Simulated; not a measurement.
# S6Ag2Cl2Pb4, r2SCAN: a self-consistent calculation at fixed positions

Program: an electronic-structure code (development build), plane waves with its own PAW datasets. The cell is a known structure type with other elements put in, at an estimated volume. It was generated, and needn't be a real material.

## Input

Lengths are in Å, energies in eV and positions fractional. Keys for the starting density, mixing and convergence are left out.

```yaml
crystal:
  lattice:
    - [7.840509, 0.0, 0.0]
    - [0.0, 4.037887, 0.0]
    - [-2.49314, 0.0, 10.64628]
  atoms:
    - { symbol: S, position: [0.04252, 0.25, 0.14656] }
    - { symbol: S, position: [0.95748, 0.75, 0.85344] }
    - { symbol: Ag, position: [0.05921, 0.25, 0.40581] }
    - { symbol: Ag, position: [0.94079, 0.75, 0.59419] }
    - { symbol: S, position: [0.6827, 0.25, 0.58521] }
    - { symbol: S, position: [0.3173, 0.75, 0.41479] }
    - { symbol: S, position: [0.1993, 0.25, 0.66085] }
    - { symbol: S, position: [0.8007, 0.75, 0.33915] }
    - { symbol: Cl, position: [0.59583, 0.25, 0.8966] }
    - { symbol: Cl, position: [0.40417, 0.75, 0.1034] }
    - { symbol: Pb, position: [0.53801, 0.25, 0.34548] }
    - { symbol: Pb, position: [0.46199, 0.75, 0.65452] }
    - { symbol: Pb, position: [0.18535, 0.25, 0.9271] }
    - { symbol: Pb, position: [0.81465, 0.75, 0.0729] }
kpoints:
  mp_grid: { grid: [3, 5, 2], shift: [0.0, 0.5, 0.5] }
magnetization:
  spin_polarized: false
scf:
  occupations: { method: fermi_dirac }
  lower_state_search: "off"
hamiltonian:
  pseudopotentials: { kind: paw }
  xc: r2scan
basis:
  ecutwfc: 500
```

## Result

- Free energy: -70498.7105 eV per cell, -5035.6222 eV per atom (its zero depends on the PAW datasets)
- Energy extrapolated to zero smearing: -70498.5538 eV per cell
- Valence electrons: 144
- k-points at the start of the run: 9
- Spin: not polarised

Electrons near each atom are the smooth valence density's integral over a sphere (radii in Å: S 1.32, Ag 1.40, Cl 1.28, Pb 1.40). The spheres may overlap, only waves up to 11 Å⁻¹ are summed, and the values aren't ionic charges.

| Atom | Electrons |
|---|---|
| S 1 | 5.22 |
| S 2 | 5.22 |
| Ag 3 | 17.84 |
| Ag 4 | 17.84 |
| S 5 | 5.24 |
| S 6 | 5.24 |
| S 7 | 5.18 |
| S 8 | 5.18 |
| Cl 9 | 6.17 |
| Cl 10 | 6.17 |
| Pb 11 | 11.87 |
| Pb 12 | 11.87 |
| Pb 13 | 11.85 |
| Pb 14 | 11.85 |

Long-wave Fourier components of the smooth valence density, as its integral over the cell times exp(-iG·r), in electrons:

| h k l | d, Å | Re | Im |
|---|---|---|---|
| 0 0 1 | 10.646 | -19.9 | 0.00 |
| 1 0 0 | 7.634 | 17.4 | 0.00 |
| 1 0 -1 | 7.006 | -9.74 | 0.00 |
| 1 0 1 | 5.626 | -1.79 | 0.00 |
| 0 0 2 | 5.323 | 18.8 | 0.00 |
| 1 0 -2 | 4.925 | 3.32 | 0.00 |
| 1 0 2 | 3.963 | 26.8 | 0.00 |
| 2 0 -1 | 3.885 | -21.3 | 0.00 |
| 2 0 0 | 3.817 | 24.1 | 0.00 |
| 0 1 1 | 3.776 | -13.4 | 0.00 |
| 0 1 -1 | 3.776 | 13.4 | 0.00 |
| 1 1 0 | 3.569 | -19.1 | 0.00 |
| 1 -1 0 | 3.569 | 19.1 | 0.00 |
| 0 0 3 | 3.549 | 23.4 | 0.00 |

This state isn't known to be the ground state.
